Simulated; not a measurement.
# Cu2Sb2Se4, PBE with spin-orbit coupling: a self-consistent calculation at fixed positions

Program: an electronic-structure code (development build), plane waves with its own PAW datasets. The cell is a known structure type with other elements put in, at an estimated volume. It was generated, and needn't be a real material.

## Input

Lengths are in Å, energies in eV and positions fractional. Keys for the starting density, mixing and convergence are left out.

```yaml
crystal:
  lattice:
    - [0.0, 5.935671, 0.0]
    - [5.935671, 0.0, 0.0]
    - [2.967835, 2.967835, -5.823593]
  atoms:
    - { symbol: Cu, position: [0.0, 0.0, 0.0], spin: 1, spin_axis: [0.41344, 0.41344, -0.81126] }
    - { symbol: Cu, position: [0.75, 0.25, 0.5], spin: 1, spin_axis: [0.41344, 0.41344, -0.81126] }
    - { symbol: Sb, position: [0.5, 0.5, 0.0] }
    - { symbol: Sb, position: [0.25, 0.75, 0.5] }
    - { symbol: Se, position: [0.375, 0.37562, 0.75] }
    - { symbol: Se, position: [0.62438, 0.125, 0.25] }
    - { symbol: Se, position: [0.875, 0.87438, 0.75] }
    - { symbol: Se, position: [0.12562, 0.625, 0.25] }
kpoints:
  mp_grid: { grid: [4, 4, 3], shift: [0.5, 0.5, 0.0] }
magnetization:
  noncollinear: true
  spin_orbit: true
scf:
  occupations: { method: gaussian, width: 0.1875 }
hamiltonian:
  pseudopotentials: { kind: paw_fr }
  xc: pbe
basis:
  ecutwfc: 420
```

## Result

- Free energy: -48100.2379 eV per cell, -6012.5297 eV per atom (its zero depends on the PAW datasets)
- Energy extrapolated to zero smearing: -48100.2248 eV per cell
- Valence electrons: 132
- k-points at the start of the run: 26
- Spin: spinor wavefunctions, with every site's spin moment under 0.01 μB

Electrons near each atom are the smooth valence density's integral over a sphere (radii in Å: Cu 1.40, Sb 1.40, Se 1.40). The spheres may overlap, only waves up to 11 Å⁻¹ are summed, and the values aren't ionic charges.

| Atom | Electrons |
|---|---|
| Cu 1 | 18.39 |
| Cu 2 | 18.39 |
| Sb 3 | 13.27 |
| Sb 4 | 13.27 |
| Se 5 | 15.22 |
| Se 6 | 15.22 |
| Se 7 | 15.22 |
| Se 8 | 15.22 |

Long-wave Fourier components of the smooth valence density, as the integral over the cell of the density times exp(-iG·r), in electrons:

| h k l | d, Å | Re | Im |
|---|---|---|---|
| 0 1 0 | 5.288 | 5.01 | -5.01 |
| 1 0 0 | 5.288 | 5.01 | 5.01 |
| 0 1 1 | 5.288 | 5.01 | 5.01 |
| 1 0 1 | 5.288 | 5.01 | -5.01 |
| 1 1 0 | 3.405 | 50.0 | 47.0 |
| 1 -1 1 | 3.405 | 50.0 | 47.0 |
| 1 -1 -1 | 3.405 | 50.0 | -47.0 |
| 1 1 2 | 3.405 | 50.0 | -47.0 |
| 0 1 -1 | 3.249 | 5.76 | 5.76 |
| 1 0 -1 | 3.249 | 5.76 | -5.76 |
| 0 1 2 | 3.249 | 5.76 | -5.76 |
| 1 0 2 | 3.249 | 5.76 | 5.76 |
| 0 2 1 | 2.968 | 3.33 | 0.00 |
| 2 0 1 | 2.968 | 3.33 | 0.00 |

This state isn't known to be the ground state.
